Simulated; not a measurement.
# Yb6FeNb2, a composed functional: a self-consistent calculation at fixed positions

Program: an electronic-structure code (development build), plane waves with its own PAW datasets. The cell is a known structure type with other elements put in, at an estimated volume. It was generated, and needn't be a real material.

## Input

Lengths are in Å, energies in eV and positions fractional. Keys for the starting density, mixing and convergence are left out.

```yaml
crystal:
  lattice:
    - [7.69840262, 0.0, 0.0]
    - [-3.84920182, 6.66701729, 0.0]
    - [0.0, 0.0, 3.95677896]
  atoms:
    - { symbol: Yb, position: [0.236, 0.0, 0.0] }
    - { symbol: Yb, position: [0.764, 0.764, 0.0] }
    - { symbol: Yb, position: [0.0, 0.236, 0.0] }
    - { symbol: Yb, position: [0.597, 0.0, 0.5] }
    - { symbol: Yb, position: [0.403, 0.403, 0.5] }
    - { symbol: Yb, position: [0.0, 0.597, 0.5] }
    - { symbol: Fe, position: [0.0, 0.0, 0.5] }
    - { symbol: Nb, position: [0.3333, 0.6667, 0.0] }
    - { symbol: Nb, position: [0.6667, 0.3333, 0.0] }
kpoints:
  mp_grid: { grid: [3, 3, 5], shift: [0.0, 0.0, 0.5] }
magnetization:
  spin_polarized: false
scf:
  occupations: { method: fermi_dirac }
  lower_state_search: "off"
hamiltonian:
  pseudopotentials: { kind: paw }
  xc: { exchange: { slater: 0.85, b88: 0.15 }, correlation: pbesol }
basis:
  ecutwfc: 420
```

## Result

- Free energy: -94539.7456 eV per cell, -10504.4162 eV per atom (its zero depends on the PAW datasets)
- Energy extrapolated to zero smearing: -94539.3472 eV per cell
- Valence electrons: 186
- k-points at the start of the run: 12
- Spin: not polarised

Electrons near each atom are the smooth valence density's integral over a sphere (radii in Å: Yb 1.40, Fe 1.40, Nb 1.40). The spheres may overlap, only waves up to 11 Å⁻¹ are summed, and the values aren't ionic charges.

| Atom | Electrons |
|---|---|
| Yb 1 | 22.29 |
| Yb 2 | 22.29 |
| Yb 3 | 22.29 |
| Yb 4 | 22.16 |
| Yb 5 | 22.16 |
| Yb 6 | 22.16 |
| Fe 7 | 15.84 |
| Nb 8 | 11.33 |
| Nb 9 | 11.33 |

Long-wave Fourier components of the smooth valence density, as its integral over the cell times exp(-iG·r), in electrons:

| h k l | d, Å | Re | Im |
|---|---|---|---|
| 0 1 0 | 6.667 | 15.4 | 0.00 |
| 1 0 0 | 6.667 | 15.4 | 0.00 |
| 1 -1 0 | 6.667 | 15.4 | 0.00 |
| 0 0 1 | 3.957 | 4.38 | 0.00 |
| 1 1 0 | 3.849 | -9.09 | 4.97 |
| 1 -2 0 | 3.849 | -9.09 | 4.97 |
| 2 -1 0 | 3.849 | -9.09 | -4.97 |
| 0 1 1 | 3.403 | 12.0 | 0.00 |
| 0 1 -1 | 3.403 | 12.0 | 0.00 |
| 1 0 1 | 3.403 | 12.0 | 0.00 |
| 1 0 -1 | 3.403 | 12.0 | 0.00 |
| 1 -1 1 | 3.403 | 12.0 | 0.00 |
| 1 -1 -1 | 3.403 | 12.0 | 0.00 |
| 0 2 0 | 3.333 | 17.2 | 0.00 |

This state isn't known to be the ground state.
